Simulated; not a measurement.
# CoPt2Cr, HSE06: a self-consistent calculation at fixed positions

Program: an electronic-structure code (development build), plane waves with its own PAW datasets. The cell is strained, with displaced atoms. It was generated, and needn't be a real material.

## Input

Lengths are in Å, energies in eV and positions fractional. Keys for the starting density, mixing and convergence are left out.

```yaml
crystal:
  lattice:
    - [3.767969, 0.000401, -0.000389]
    - [0.000401, 3.767128, 0.001257]
    - [-0.000381, 0.001233, 3.692943]
  atoms:
    - { symbol: Co, position: [0.501433, 0.502619, 0.001664], spin: 3.0 }
    - { symbol: Pt, position: [0.995367, 0.49782, 0.506035], spin: 0.0 }
    - { symbol: Pt, position: [0.500709, 0.985011, 0.508429], spin: 0.0 }
    - { symbol: Cr, position: [0.998322, 0.003356, 0.999552], spin: -3.0 }
kpoints:
  mp_grid: { grid: [5, 5, 5], shift: [0, 0, 0] }
magnetization:
  spin_polarized: true
scf:
  occupations: { method: fermi_dirac }
hamiltonian:
  pseudopotentials: { kind: paw }
  xc: hse06
basis:
  ecutwfc: 420
```

## Result

- Free energy: -33552.6691 eV per cell, -8388.1673 eV per atom (its zero depends on the PAW datasets)
- Energy extrapolated to zero smearing: -33552.6446 eV per cell
- Valence electrons: 67
- k-points at the start of the run: 63
- Spin: collinear
- Total spin moment of the cell: about -1.3 μB

Electrons near each atom are the smooth valence density's integral over a sphere (radii in Å: Co 1.39, Pt 1.40, Cr 1.40). The spheres may overlap, only waves up to 11 Å⁻¹ are summed, and the values aren't ionic charges. The spin moments are the program's own, from other spheres that don't overlap.

| Atom | Electrons | Spin moment, μB |
|---|---|---|
| Co 1 | 16.80 | 2.26 |
| Pt 2 | 17.40 | 0.10 |
| Pt 3 | 17.40 | 0.10 |
| Cr 4 | 13.64 | -3.36 |

Long-wave Fourier components of the smooth valence density, as its integral over the cell times exp(-iG·r), in electrons:

| h k l | d, Å | Re | Im |
|---|---|---|---|
| 1 0 0 | 3.768 | -3.16 | 0.67 |
| 0 1 0 | 3.767 | -3.22 | 1.04 |
| 0 0 1 | 3.693 | -1.26 | 1.06 |
| 1 1 0 | 2.664 | 1.18 | -1.67 |
| 1 -1 0 | 2.664 | 1.18 | 1.17 |
| 0 1 1 | 2.638 | -3.08 | -0.46 |
| 1 0 -1 | 2.638 | -3.08 | -0.12 |
| 1 0 1 | 2.637 | -3.10 | -0.12 |
| 0 1 -1 | 2.636 | -3.00 | -1.04 |
| 1 1 1 | 2.161 | 31.7 | -0.12 |
| 1 -1 -1 | 2.161 | 31.7 | 0.45 |
| 1 1 -1 | 2.160 | 31.6 | 1.36 |
| 1 -1 1 | 2.160 | 31.6 | -1.03 |
| 2 0 0 | 1.884 | 26.7 | 0.25 |

This state isn't known to be the ground state.
